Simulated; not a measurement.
# Al3In2Cl2O5, PBE: a self-consistent calculation at fixed positions

Program: an electronic-structure code (development build), plane waves with its own PAW datasets. The cell is a known structure type with other elements put in, then strained and with its atoms displaced. It was generated, and needn't be a real material.

## Input

Lengths are in Å, energies in eV and positions fractional. Keys for the starting density, mixing and convergence are left out.

```yaml
crystal:
  lattice:
    - [0.016678, 3.70186, -0.145435]
    - [3.800841, 0.016678, 0.07889]
    - [1.67662, 2.287225, -11.829243]
  atoms:
    - { symbol: Al, position: [0.514887, 0.504926, 0.996749] }
    - { symbol: Al, position: [0.355992, 0.333928, 0.319219] }
    - { symbol: Al, position: [0.641207, 0.657057, 0.676264] }
    - { symbol: In, position: [0.097801, 0.048529, 0.828928] }
    - { symbol: In, position: [0.940744, 0.919391, 0.161292] }
    - { symbol: Cl, position: [0.207092, 0.188357, 0.593018] }
    - { symbol: Cl, position: [0.792189, 0.812982, 0.413053] }
    - { symbol: O, position: [0.588714, 0.102258, 0.81074] }
    - { symbol: O, position: [0.09583, 0.60624, 0.812355] }
    - { symbol: O, position: [0.411229, 0.903722, 0.190165] }
    - { symbol: O, position: [0.900385, 0.41416, 0.188146] }
    - { symbol: O, position: [0.004612, 0.995356, 0.997759] }
kpoints:
  mp_grid: { grid: [5, 5, 2], shift: [0.5, 0.0, 0.5] }
magnetization:
  spin_polarized: false
scf:
  occupations: { method: fermi_dirac }
  lower_state_search: "off"
hamiltonian:
  pseudopotentials: { kind: paw }
  xc: pbe
basis:
  ecutwfc: 420
```

## Result

- Free energy: -17796.8828 eV per cell, -1483.0736 eV per atom (its zero depends on the PAW datasets)
- Energy extrapolated to zero smearing: -17796.8176 eV per cell
- Valence electrons: 79
- k-points at the start of the run: 25
- Spin: not polarised

Electrons near each atom are the smooth valence density's integral over a sphere (radii in Å: Al 1.40, In 1.40, Cl 1.28, O 0.95). The spheres may overlap, only waves up to 11 Å⁻¹ are summed, and the values aren't ionic charges.

| Atom | Electrons |
|---|---|
| Al 1 | 1.55 |
| Al 2 | 1.61 |
| Al 3 | 1.64 |
| In 4 | 13.31 |
| In 5 | 12.97 |
| Cl 6 | 6.20 |
| Cl 7 | 6.18 |
| O 8 | 5.86 |
| O 9 | 5.88 |
| O 10 | 5.84 |
| O 11 | 5.80 |
| O 12 | 5.73 |

Long-wave Fourier components of the smooth valence density, as its integral over the cell times exp(-iG·r), in electrons:

| h k l | d, Å | Re | Im |
|---|---|---|---|
| 0 0 1 | 11.763 | 16.3 | 0.68 |
| 0 0 2 | 5.881 | -16.8 | -0.62 |
| 0 0 3 | 3.921 | -27.9 | -1.28 |
| 0 1 0 | 3.774 | 22.9 | 2.16 |
| 0 1 1 | 3.726 | 19.0 | 2.35 |
| 1 0 1 | 3.692 | 21.4 | -1.33 |
| 1 0 0 | 3.608 | 20.3 | -1.81 |
| 0 1 -1 | 3.475 | 0.42 | 0.07 |
| 1 0 2 | 3.444 | -0.41 | 0.31 |
| 0 1 2 | 3.365 | -1.89 | 0.19 |
| 1 0 -1 | 3.248 | -0.41 | -0.39 |
| 1 0 3 | 3.019 | -2.38 | -0.09 |
| 0 1 -2 | 3.017 | -1.28 | -0.62 |
| 0 0 4 | 2.941 | -6.49 | -0.32 |

This state isn't known to be the ground state.
